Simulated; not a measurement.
# V2ClO2, r2SCANh: a self-consistent calculation at fixed positions

Program: an electronic-structure code (development build), plane waves with its own PAW datasets. The cell is a crystal's, with a point defect. It was generated, and needn't be a real material.

## Input

Lengths are in Å, energies in eV and positions fractional. Keys for the starting density, mixing and convergence are left out.

```yaml
crystal:
  lattice:
    - [3.764965, -0.004185, -0.001128]
    - [-0.003653, 3.284557, 0.001355]
    - [-0.002361, 0.003248, 7.873774]
  atoms:
    - { symbol: V, position: [0.981973, 0.480306, 0.105735], spin: 2.0 }
    - { symbol: V, position: [0.530514, 0.987484, 0.877802], spin: 2.0 }
    - { symbol: Cl, position: [0.514632, 0.5233, 0.674526] }
    - { symbol: O, position: [0.997372, 0.99828, 0.942564] }
    - { symbol: O, position: [0.510552, 0.525887, 0.049266] }
kpoints:
  mp_grid: { grid: [3, 3, 1], shift: [0, 0, 0] }
magnetization:
  spin_polarized: true
scf:
  occupations: { method: fermi_dirac }
hamiltonian:
  pseudopotentials: { kind: paw }
  xc: r2scanh
basis:
  ecutwfc: 500
```

## Result

The hybrid ran on the mesh above. Its free energy and density were then corrected to a 5×6×3 mesh, by adding the change that an r2SCAN run showed between the two meshes.

- Free energy: -8057.3828 eV per cell, -1611.4766 eV per atom (its zero depends on the PAW datasets)
- Valence electrons: 45
- k-points at the start of the run: 5
- Spin: collinear
- Total spin moment of the cell: about 5.0 μB

Electrons near each atom are the smooth valence density's integral over a sphere (radii in Å: V 1.40, Cl 1.28, O 0.95). The spheres may overlap, only waves up to 11 Å⁻¹ are summed, and the values aren't ionic charges. The spin moments are the program's own, from other spheres that don't overlap.

| Atom | Electrons | Spin moment, μB |
|---|---|---|
| V 1 | 12.50 | 1.75 |
| V 2 | 12.80 | 1.51 |
| Cl 3 | 6.36 | 0.01 |
| O 4 | 5.83 | -0.03 |
| O 5 | 5.84 | 0.00 |

Long-wave Fourier components of the smooth valence density, as its integral over the cell times exp(-iG·r), in electrons:

| h k l | d, Å | Re | Im |
|---|---|---|---|
| 0 0 1 | 7.874 | 26.0 | 6.89 |
| 0 0 2 | 3.937 | 8.01 | -3.17 |
| 1 0 0 | 3.765 | -4.37 | 3.73 |
| 1 0 -1 | 3.397 | 3.29 | 14.3 |
| 1 0 1 | 3.396 | 1.60 | -9.76 |
| 0 1 0 | 3.285 | -3.85 | 1.07 |
| 0 1 1 | 3.032 | -0.32 | 10.8 |
| 0 1 -1 | 3.030 | 2.32 | -10.4 |
| 1 0 -2 | 2.722 | 3.43 | 7.81 |
| 1 0 2 | 2.720 | 2.85 | -7.00 |
| 0 0 3 | 2.625 | -0.92 | -1.53 |
| 0 1 2 | 2.523 | -0.94 | 21.4 |
| 0 1 -2 | 2.521 | 0.60 | -21.0 |
| 1 -1 0 | 2.478 | -3.74 | 2.53 |

This state isn't known to be the ground state. A hybrid can settle in a wrong state on a partly filled d or f shell, so these values are doubtful.
